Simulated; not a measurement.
# Ge4N4O2, a composed functional: a self-consistent calculation at fixed positions

Program: an electronic-structure code (development build), plane waves with its own PAW datasets. The cell is strained, with displaced atoms. It was generated, and needn't be a real material.

## Input

Lengths are in Å, energies in eV and positions fractional. Keys for the starting density, mixing and convergence are left out.

```yaml
crystal:
  lattice:
    - [4.539387, 2.763137, 0.009032]
    - [4.632914, -2.914908, 0.013699]
    - [-0.012454, 0.00415, -5.130279]
  atoms:
    - { symbol: Ge, position: [0.304781, 0.034266, 0.637617] }
    - { symbol: Ge, position: [0.683545, 0.958564, 0.134357] }
    - { symbol: Ge, position: [0.993176, 0.66009, 0.609063] }
    - { symbol: Ge, position: [0.015704, 0.317873, 0.177843] }
    - { symbol: "N", position: [0.305941, 0.075521, 0.316873] }
    - { symbol: "N", position: [0.655364, 0.9551, 0.782993] }
    - { symbol: "N", position: [0.943577, 0.651324, 0.289669] }
    - { symbol: "N", position: [0.038117, 0.350057, 0.76302] }
    - { symbol: O, position: [0.273816, 0.730323, 0.766362] }
    - { symbol: O, position: [0.698996, 0.272137, 0.303088] }
kpoints:
  mp_grid: { grid: [4, 4, 4], shift: [0.0, 0.5, 0.0] }
magnetization:
  spin_polarized: false
scf:
  occupations: { method: fermi_dirac }
  lower_state_search: "off"
hamiltonian:
  pseudopotentials: { kind: paw }
  xc: { exchange: { b88: 0.46, pbe: 0.54 }, correlation: pbesol }
basis:
  ecutwfc: 420
```

## Result

- Free energy: -19899.7318 eV per cell, -1989.9732 eV per atom (its zero depends on the PAW datasets)
- Energy extrapolated to zero smearing: -19899.7318 eV per cell
- Valence electrons: 88
- k-points at the start of the run: 32
- Spin: not polarised

Electrons near each atom are the smooth valence density's integral over a sphere (radii in Å: Ge 1.40, N 1.02, O 0.95). The spheres may overlap, only waves up to 11 Å⁻¹ are summed, and the values aren't ionic charges.

| Atom | Electrons |
|---|---|
| Ge 1 | 14.77 |
| Ge 2 | 13.88 |
| Ge 3 | 14.50 |
| Ge 4 | 14.27 |
| N 5 | 5.37 |
| N 6 | 5.03 |
| N 7 | 5.38 |
| N 8 | 5.07 |
| O 9 | 5.66 |
| O 10 | 5.59 |

Long-wave Fourier components of the smooth valence density, as the integral over the cell of the density times exp(-iG·r), in electrons:

| h k l | d, Å | Re | Im |
|---|---|---|---|
| 0 0 1 | 5.130 | -6.67 | -2.14 |
| 0 1 0 | 4.899 | 13.1 | -1.07 |
| 1 0 0 | 4.756 | 16.2 | -1.19 |
| 1 1 0 | 4.584 | -28.0 | -1.01 |
| 0 1 -1 | 3.550 | 18.4 | -6.57 |
| 0 1 1 | 3.536 | -13.8 | -4.59 |
| 1 0 -1 | 3.490 | -22.0 | 13.6 |
| 1 0 1 | 3.486 | 13.9 | 9.20 |
| 1 1 -1 | 3.427 | 1.56 | -0.65 |
| 1 1 1 | 3.410 | 1.59 | 2.87 |
| 1 -1 0 | 2.838 | -21.0 | -0.43 |
| 1 2 0 | 2.729 | -28.8 | -1.74 |
| 2 1 0 | 2.655 | -30.3 | -2.32 |
| 0 0 2 | 2.565 | -23.8 | -23.9 |

This state isn't known to be the ground state.
